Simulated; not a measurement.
# ReCl, r2SCAN50: a self-consistent calculation at fixed positions

Program: an electronic-structure code (development build), plane waves with its own PAW datasets. The cell is a crystal's, with a point defect. It was generated, and needn't be a real material.

## Input

Lengths are in Å, energies in eV and positions fractional. Keys for the starting density, mixing and convergence are left out.

```yaml
crystal:
  lattice:
    - [0.041729, 2.565342, 2.549413]
    - [2.487678, 0.105938, 2.485204]
    - [2.518426, 2.531881, 0.07519]
  atoms:
    - { symbol: Re, position: [0.984655, 0.984428, 0.143215] }
    - { symbol: Cl, position: [0.487853, 0.46742, 0.513438] }
kpoints:
  mp_grid: { grid: [4, 4, 4], shift: [0, 0, 0] }
magnetization:
  spin_polarized: false
scf:
  occupations: { method: methfessel_paxton, width: 0.0177 }
hamiltonian:
  pseudopotentials: { kind: paw }
  xc: r2scan50
basis:
  ecutwfc: 500
```

## Result

The hybrid ran on the mesh above. Its free energy and density were then corrected to a 6×6×6 mesh, by adding the change that an r2SCAN run showed between the two meshes.

- Free energy: -11951.4660 eV per cell, -5975.7330 eV per atom (its zero depends on the PAW datasets)
- Valence electrons: 22
- k-points at the start of the run: 36
- Spin: not polarised

Electrons near each atom are the smooth valence density's integral over a sphere (radii in Å: Re 1.40, Cl 1.28). The spheres may overlap, only waves up to 11 Å⁻¹ are summed, and the values aren't ionic charges.

| Atom | Electrons |
|---|---|
| Re 1 | 14.11 |
| Cl 2 | 6.87 |

Long-wave Fourier components of the smooth valence density, as its integral over the cell times exp(-iG·r), in electrons:

| h k l | d, Å | Re | Im |
|---|---|---|---|
| 1 1 1 | 2.955 | 2.85 | -6.14 |
| 1 0 0 | 2.890 | 4.85 | 0.53 |
| 0 0 1 | 2.839 | 1.61 | -5.99 |
| 0 1 0 | 2.793 | 4.75 | 0.12 |
| 1 0 1 | 2.492 | 7.04 | -4.81 |
| 0 1 1 | 2.481 | 6.99 | -4.48 |
| 1 1 0 | 2.477 | 8.73 | 1.93 |
| 2 1 1 | 1.808 | 3.99 | -1.91 |
| 1 1 2 | 1.784 | 0.70 | -3.49 |
| 1 2 1 | 1.756 | 3.63 | -1.68 |
| 1 0 -1 | 1.750 | 2.69 | 3.06 |
| 1 -1 0 | 1.733 | 4.20 | -0.10 |
| 0 1 -1 | 1.710 | 2.47 | 2.98 |
| 2 1 2 | 1.538 | -0.05 | -2.39 |

This state isn't known to be the ground state.
